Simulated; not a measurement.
# Bi2Ru2O8, a composed functional: a self-consistent calculation at fixed positions

Program: an electronic-structure code (development build), plane waves with its own PAW datasets. The cell is a known structure type with other elements put in, at an estimated volume. It was generated, and needn't be a real material.

## Input

Lengths are in Å, energies in eV and positions fractional. Keys for the starting density, mixing and convergence are left out.

```yaml
crystal:
  lattice:
    - [3.92689965, 0.0, 0.0]
    - [1.96344982, -7.53570906, 0.0]
    - [0.0, 0.0, -5.63819925]
  atoms:
    - { symbol: Bi, position: [0.3183, 0.3634, 0.75] }
    - { symbol: Bi, position: [0.6817, 0.6366, 0.25] }
    - { symbol: Ru, position: [0.0819, 0.8362, 0.75] }
    - { symbol: Ru, position: [0.9181, 0.1638, 0.25] }
    - { symbol: O, position: [0.0, 0.0, 0.0] }
    - { symbol: O, position: [0.0, 0.0, 0.5] }
    - { symbol: O, position: [0.6105, 0.779, 0.75] }
    - { symbol: O, position: [0.3895, 0.221, 0.25] }
    - { symbol: O, position: [0.1763, 0.6474, 0.513] }
    - { symbol: O, position: [0.8237, 0.3526, 0.013] }
    - { symbol: O, position: [0.8237, 0.3526, 0.487] }
    - { symbol: O, position: [0.1763, 0.6474, 0.987] }
kpoints:
  mp_grid: { grid: [5, 3, 3], shift: [0.0, 0.0, 0.5] }
magnetization:
  spin_polarized: false
scf:
  occupations: { method: fermi_dirac }
  lower_state_search: "off"
hamiltonian:
  pseudopotentials: { kind: paw }
  xc: { exchange: { pbe: 0.66, rpw86: 0.34 }, correlation: vwn5 }
total_charge: 2
basis:
  ecutwfc: 420
```

## Result

- Free energy: -41565.0062 eV per cell, -3463.7505 eV per atom (its zero depends on the PAW datasets)
- Energy extrapolated to zero smearing: -41564.9204 eV per cell
- Valence electrons: 108
- k-points at the start of the run: 16
- Spin: not polarised

Electrons near each atom are the smooth valence density's integral over a sphere (radii in Å: Bi 1.40, Ru 1.40, O 0.95). The spheres may overlap, only waves up to 11 Å⁻¹ are summed, and the values aren't ionic charges.

| Atom | Electrons |
|---|---|
| Bi 1 | 12.31 |
| Bi 2 | 12.31 |
| Ru 3 | 15.71 |
| Ru 4 | 15.71 |
| O 5 | 5.64 |
| O 6 | 5.64 |
| O 7 | 5.56 |
| O 8 | 5.56 |
| O 9 | 5.62 |
| O 10 | 5.62 |
| O 11 | 5.62 |
| O 12 | 5.62 |

Long-wave Fourier components of the smooth valence density, as its integral over the cell times exp(-iG·r), in electrons:

| h k l | d, Å | Re | Im |
|---|---|---|---|
| 0 1 0 | 7.536 | -2.60 | 0.00 |
| 0 1 1 | 4.514 | -16.6 | 0.00 |
| 0 1 -1 | 4.514 | 16.6 | 0.00 |
| 1 1 0 | 3.800 | 22.6 | 0.00 |
| 1 0 0 | 3.800 | 22.6 | 0.00 |
| 0 2 0 | 3.768 | -18.1 | 0.00 |
| 1 1 1 | 3.151 | -19.9 | 0.00 |
| 1 1 -1 | 3.151 | 19.9 | 0.00 |
| 1 0 1 | 3.151 | 19.9 | 0.00 |
| 1 0 -1 | 3.151 | -19.9 | 0.00 |
| 0 2 1 | 3.133 | -35.1 | 0.00 |
| 0 2 -1 | 3.133 | 35.1 | 0.00 |
| 1 2 0 | 3.094 | 11.4 | 0.00 |
| 1 -1 0 | 3.094 | 11.4 | 0.00 |

This state isn't known to be the ground state.
